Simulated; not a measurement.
# Hg2Sn2Cu4S8, a composed functional: a self-consistent calculation at fixed positions

Program: an electronic-structure code (development build), plane waves with its own PAW datasets. The cell is a slab in vacuum. It was generated, and needn't be a real material.

## Input

Lengths are in Å, energies in eV and positions fractional. Keys for the starting density, mixing and convergence are left out.

```yaml
crystal:
  lattice:
    - [6.533978, 0.0, 0.0]
    - [2.256572, 4.945003, 0.0]
    - [0.0, 0.0, 22.297854]
  atoms:
    - { symbol: Hg, position: [0.055985, 0.960273, 0.042575] }
    - { symbol: Hg, position: [0.486221, 0.676635, 0.248039] }
    - { symbol: Sn, position: [0.296518, 0.333847, 0.145887] }
    - { symbol: Sn, position: [0.700603, 0.077736, 0.353425] }
    - { symbol: Cu, position: [0.909478, 0.025322, 0.203234] }
    - { symbol: Cu, position: [0.360104, 0.772341, 0.424274] }
    - { symbol: Cu, position: [0.667567, 0.646314, 0.090646] }
    - { symbol: Cu, position: [0.100819, 0.385088, 0.299411] }
    - { symbol: S, position: [0.616185, 0.416741, 0.177773] }
    - { symbol: S, position: [0.022265, 0.170905, 0.378752] }
    - { symbol: S, position: [0.717061, 0.38546, 0.010257] }
    - { symbol: S, position: [0.173949, 0.1281, 0.221527] }
    - { symbol: S, position: [0.404029, 0.035728, 0.06242] }
    - { symbol: S, position: [0.821036, 0.810602, 0.284884] }
    - { symbol: S, position: [0.979685, 0.711918, 0.130078] }
    - { symbol: S, position: [0.410203, 0.479984, 0.347098] }
kpoints:
  mp_grid: { grid: [3, 4, 1], shift: [0.5, 0.0, 0.0] }
magnetization:
  spin_polarized: false
scf:
  occupations: { method: fermi_dirac }
  lower_state_search: "off"
hamiltonian:
  pseudopotentials: { kind: paw }
  xc: { exchange: { b88: 0.38, rpbe: 0.62 }, correlation: lda }
basis:
  ecutwfc: 420
```

## Result

- Free energy: -74083.5880 eV per cell, -4630.2243 eV per atom (its zero depends on the PAW datasets)
- Energy extrapolated to zero smearing: -74083.4822 eV per cell
- Valence electrons: 192
- k-points at the start of the run: 7
- Spin: not polarised

Electrons near each atom are the smooth valence density's integral over a sphere (radii in Å: Hg 1.40, Sn 1.40, Cu 1.40, S 1.32). The spheres may overlap, only waves up to 11 Å⁻¹ are summed, and the values aren't ionic charges.

| Atom | Electrons |
|---|---|
| Hg 1 | 18.58 |
| Hg 2 | 19.00 |
| Sn 3 | 12.60 |
| Sn 4 | 12.84 |
| Cu 5 | 19.04 |
| Cu 6 | 18.16 |
| Cu 7 | 18.80 |
| Cu 8 | 18.79 |
| S 9 | 5.97 |
| S 10 | 5.38 |
| S 11 | 5.19 |
| S 12 | 5.81 |
| S 13 | 5.44 |
| S 14 | 5.83 |
| S 15 | 5.61 |
| S 16 | 5.56 |

Long-wave Fourier components of the smooth valence density, as its integral over the cell times exp(-iG·r), in electrons:

| h k l | d, Å | Re | Im |
|---|---|---|---|
| 0 0 1 | 22.298 | 28.4 | -135 |
| 0 0 2 | 11.149 | -27.9 | -14.8 |
| 0 0 3 | 7.433 | 14.9 | -22.5 |
| 1 0 0 | 5.944 | 2.52 | -3.89 |
| 1 0 1 | 5.744 | 11.9 | 13.4 |
| 1 0 -1 | 5.744 | 15.6 | 18.0 |
| 0 0 4 | 5.574 | -2.26 | -15.4 |
| 1 0 2 | 5.245 | 7.95 | -9.62 |
| 1 0 -2 | 5.245 | -18.3 | 4.24 |
| 0 1 0 | 4.945 | 7.44 | 14.9 |
| 1 1 0 | 4.942 | 25.6 | -23.3 |
| 0 1 1 | 4.828 | 7.62 | 0.89 |
| 0 1 -1 | 4.828 | -0.76 | -0.17 |
| 1 1 1 | 4.825 | -6.87 | -14.6 |

This state isn't known to be the ground state.
